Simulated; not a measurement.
# GaRh3Ho, a composed functional: a self-consistent calculation at fixed positions

Program: an electronic-structure code (development build), plane waves with its own PAW datasets. The cell is a known structure type with other elements put in, then strained and with its atoms displaced. It was generated, and needn't be a real material.

## Input

Lengths are in Å, energies in eV and positions fractional. Keys for the starting density, mixing and convergence are left out.

```yaml
crystal:
  lattice:
    - [4.328702, 0.012328, -0.05441]
    - [0.012328, 4.449559, -0.108029]
    - [-0.05441, -0.108029, 4.463287]
  atoms:
    - { symbol: Ga, position: [0.491255, 0.476895, 0.487553] }
    - { symbol: Rh, position: [0.992824, 0.499012, 0.495672] }
    - { symbol: Rh, position: [0.520246, 0.998661, 0.510439] }
    - { symbol: Rh, position: [0.506809, 0.497625, 0.995229] }
    - { symbol: Ho, position: [0.983355, 0.007355, 0.002944] }
kpoints:
  mp_grid: { grid: [4, 4, 4], shift: [0.0, 0.5, 0.5] }
magnetization:
  spin_polarized: false
scf:
  occupations: { method: fermi_dirac }
  lower_state_search: standard
hamiltonian:
  pseudopotentials: { kind: paw }
  xc: { exchange: r2scan, correlation: pbe }
basis:
  ecutwfc: 500
```

## Result

- Free energy: -34360.2678 eV per cell, -6872.0536 eV per atom (its zero depends on the PAW datasets)
- Energy extrapolated to zero smearing: -34360.0160 eV per cell
- Valence electrons: 85
- k-points at the start of the run: 32
- Spin: not polarised

Electrons near each atom are the smooth valence density's integral over a sphere (radii in Å: Ga 1.40, Rh 1.40, Ho 1.40). The spheres may overlap, only waves up to 11 Å⁻¹ are summed, and the values aren't ionic charges.

| Atom | Electrons |
|---|---|
| Ga 1 | 13.96 |
| Rh 2 | 16.55 |
| Rh 3 | 16.47 |
| Rh 4 | 16.44 |
| Ho 5 | 18.80 |

Long-wave Fourier components of the smooth valence density, as its integral over the cell times exp(-iG·r), in electrons:

| h k l | d, Å | Re | Im |
|---|---|---|---|
| 0 0 1 | 4.458 | -7.77 | -0.22 |
| 0 1 0 | 4.446 | -7.72 | -2.53 |
| 1 0 0 | 4.328 | -7.72 | 4.05 |
| 0 1 -1 | 3.227 | 12.2 | -0.67 |
| 1 0 -1 | 3.144 | 11.9 | 1.42 |
| 1 1 0 | 3.108 | 11.8 | 3.11 |
| 1 -1 0 | 3.094 | 11.8 | 1.66 |
| 0 1 1 | 3.075 | 11.7 | 1.68 |
| 1 0 1 | 3.068 | 11.6 | -0.34 |
| 1 1 -1 | 2.614 | 32.1 | -0.92 |
| 1 -1 1 | 2.561 | 31.1 | 0.19 |
| 1 -1 -1 | 2.523 | 30.7 | 2.04 |
| 1 1 1 | 2.490 | 30.5 | -2.70 |
| 0 0 2 | 2.229 | 41.3 | 0.66 |

This state isn't known to be the ground state.
